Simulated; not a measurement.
# DyLu3B8C8, r2SCAN: a self-consistent calculation at fixed positions

Program: an electronic-structure code (development build), plane waves with its own PAW datasets. The cell is a crystal's, with a point defect. It was generated, and needn't be a real material.

## Input

Lengths are in Å, energies in eV and positions fractional. Keys for the starting density, mixing and convergence are left out.

```yaml
crystal:
  lattice:
    - [5.392977, -0.024266, 0.049944]
    - [0.008088, 5.431839, 3.550905]
    - [0.05662, -5.433522, 3.553502]
  atoms:
    - { symbol: Dy, position: [0.999689, 0.993082, 0.996114] }
    - { symbol: Lu, position: [0.004852, 0.504919, 0.495452] }
    - { symbol: Lu, position: [0.495065, 0.755669, 0.249044] }
    - { symbol: Lu, position: [0.502171, 0.250285, 0.752551] }
    - { symbol: B, position: [0.362265, 0.173919, 0.313047] }
    - { symbol: B, position: [0.370241, 0.674975, 0.819603] }
    - { symbol: B, position: [0.131073, 0.427243, 0.065982] }
    - { symbol: B, position: [0.13432, 0.924769, 0.564638] }
    - { symbol: B, position: [0.639995, 0.315655, 0.179201] }
    - { symbol: B, position: [0.633632, 0.819699, 0.684598] }
    - { symbol: B, position: [0.863685, 0.072912, 0.434813] }
    - { symbol: B, position: [0.862332, 0.571611, 0.933186] }
    - { symbol: C, position: [0.159816, 0.076412, 0.419869] }
    - { symbol: C, position: [0.15795, 0.585468, 0.924848] }
    - { symbol: C, position: [0.332629, 0.337264, 0.171186] }
    - { symbol: C, position: [0.349594, 0.831626, 0.675367] }
    - { symbol: C, position: [0.839581, 0.419968, 0.079794] }
    - { symbol: C, position: [0.842909, 0.916125, 0.578049] }
    - { symbol: C, position: [0.662623, 0.166445, 0.326989] }
    - { symbol: C, position: [0.660727, 0.665321, 0.829494] }
kpoints:
  mp_grid: { grid: [4, 3, 3], shift: [0.0, 0.0, 0.5] }
magnetization:
  spin_polarized: false
scf:
  occupations: { method: fermi_dirac }
  lower_state_search: standard
hamiltonian:
  pseudopotentials: { kind: paw }
  xc: r2scan
total_charge: 2
basis:
  ecutwfc: 500
```

## Result

- Free energy: -58146.5485 eV per cell, -2907.3274 eV per atom (its zero depends on the PAW datasets)
- Valence electrons: 149
- Spin: not polarised

Electrons near each atom are the smooth valence density's integral over a sphere (radii in Å: Dy 1.40, Lu 1.40, B 1.15, C 1.06). The spheres may overlap, only waves up to 11 Å⁻¹ are summed, and the values aren't ionic charges.

| Atom | Electrons |
|---|---|
| Dy 1 | 17.81 |
| Lu 2 | 22.73 |
| Lu 3 | 22.75 |
| Lu 4 | 22.73 |
| B 5 | 3.58 |
| B 6 | 3.71 |
| B 7 | 3.75 |
| B 8 | 3.63 |
| B 9 | 3.60 |
| B 10 | 3.73 |
| B 11 | 3.66 |
| B 12 | 3.71 |
| C 13 | 4.25 |
| C 14 | 4.24 |
| C 15 | 4.18 |
| C 16 | 4.23 |
| C 17 | 4.28 |
| C 18 | 4.24 |
| C 19 | 4.23 |
| C 20 | 4.28 |

Long-wave Fourier components of the smooth valence density, as its integral over the cell times exp(-iG·r), in electrons:

| h k l | d, Å | Re | Im |
|---|---|---|---|
| 0 0 1 | 5.947 | -4.06 | -0.33 |
| 0 1 0 | 5.945 | -4.16 | 1.74 |
| 0 1 -1 | 5.433 | -5.04 | -0.31 |
| 1 0 0 | 5.392 | -4.71 | -0.81 |
| 1 0 1 | 4.035 | -6.31 | -0.06 |
| 1 1 0 | 4.015 | -4.53 | 1.59 |
| 1 -1 0 | 3.973 | -6.40 | -0.46 |
| 1 0 -1 | 3.955 | -4.08 | 1.23 |
| 1 -1 1 | 3.844 | 59.8 | 1.45 |
| 1 1 -1 | 3.810 | 59.4 | -1.65 |
| 0 1 1 | 3.552 | 34.3 | -0.16 |
| 0 1 -2 | 3.227 | -5.85 | 1.42 |
| 0 2 -1 | 3.226 | -6.24 | 2.59 |
| 1 1 1 | 2.991 | -4.48 | 0.73 |

This state isn't known to be the ground state.
